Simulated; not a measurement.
# C2OH2, a composed functional: a self-consistent calculation at fixed positions

Program: an electronic-structure code (development build), plane waves with its own PAW datasets. The system is an isolated atom, molecule or cluster in a periodic box.

## Input

Lengths are in Å, energies in eV and positions fractional. Keys for the starting density, mixing and convergence are left out.

```yaml
crystal:
  lattice:
    - [11.069337, 0.0, 0.0]
    - [0.0, 11.145327, 0.0]
    - [0.0, 0.0, 9.669882]
  atoms:
    - { symbol: C, position: [0.551423988, 0.544927578, 0.474949532] }
    - { symbol: O, position: [0.624759772, 0.627318202, 0.429546152] }
    - { symbol: C, position: [0.451151892, 0.461413025, 0.510358835] }
    - { symbol: H, position: [0.46957459, 0.372681798, 0.494110106] }
    - { symbol: H, position: [0.375240228, 0.495228882, 0.570453848] }
kpoints:
  mp_grid: { grid: [1, 1, 1], shift: [0, 0, 0] }
magnetization:
  spin_polarized: false
scf:
  occupations: { method: fermi_dirac }
hamiltonian:
  pseudopotentials: { kind: paw }
  xc: { exchange: pbe, correlation: pbe, exx: { coeff: 0.445 } }
basis:
  ecutwfc: 420
```

## Result

- Free energy: -1097.3335 eV per cell, -219.4667 eV per atom (its zero depends on the PAW datasets)
- Valence electrons: 16
- k-points at the start of the run: 1
- Spin: not polarised

Electrons near each atom are the smooth valence density's integral over a sphere (radii in Å: C 1.06, O 0.95, H 0.66). The spheres may overlap, only waves up to 11 Å⁻¹ are summed, and the values aren't ionic charges.

| Atom | Electrons |
|---|---|
| C 1 | 4.25 |
| O 2 | 5.75 |
| C 3 | 4.37 |
| H 4 | 0.94 |
| H 5 | 0.85 |

Long-wave Fourier components of the smooth valence density, as its integral over the cell times exp(-iG·r), in electrons:

| h k l | d, Å | Re | Im |
|---|---|---|---|
| 0 1 0 | 11.145 | -13.1 | 3.74 |
| 1 0 0 | 11.069 | -13.0 | 3.43 |
| 0 0 1 | 9.670 | -14.5 | -2.55 |
| 1 1 0 | 7.854 | 7.09 | -4.51 |
| 1 -1 0 | 7.854 | 14.5 | 0.30 |
| 0 1 1 | 7.304 | 13.9 | -1.51 |
| 0 1 -1 | 7.304 | 9.88 | -4.89 |
| 1 0 1 | 7.282 | 14.0 | -1.14 |
| 1 0 -1 | 7.282 | 9.66 | -4.76 |
| 1 1 1 | 6.096 | -9.63 | 3.89 |
| 1 1 -1 | 6.096 | -3.55 | 3.78 |
| 1 -1 1 | 6.096 | -13.3 | -2.71 |
| 1 -1 -1 | 6.096 | -13.0 | 2.25 |
| 0 2 0 | 5.573 | 6.45 | -4.74 |

This state isn't known to be the ground state.
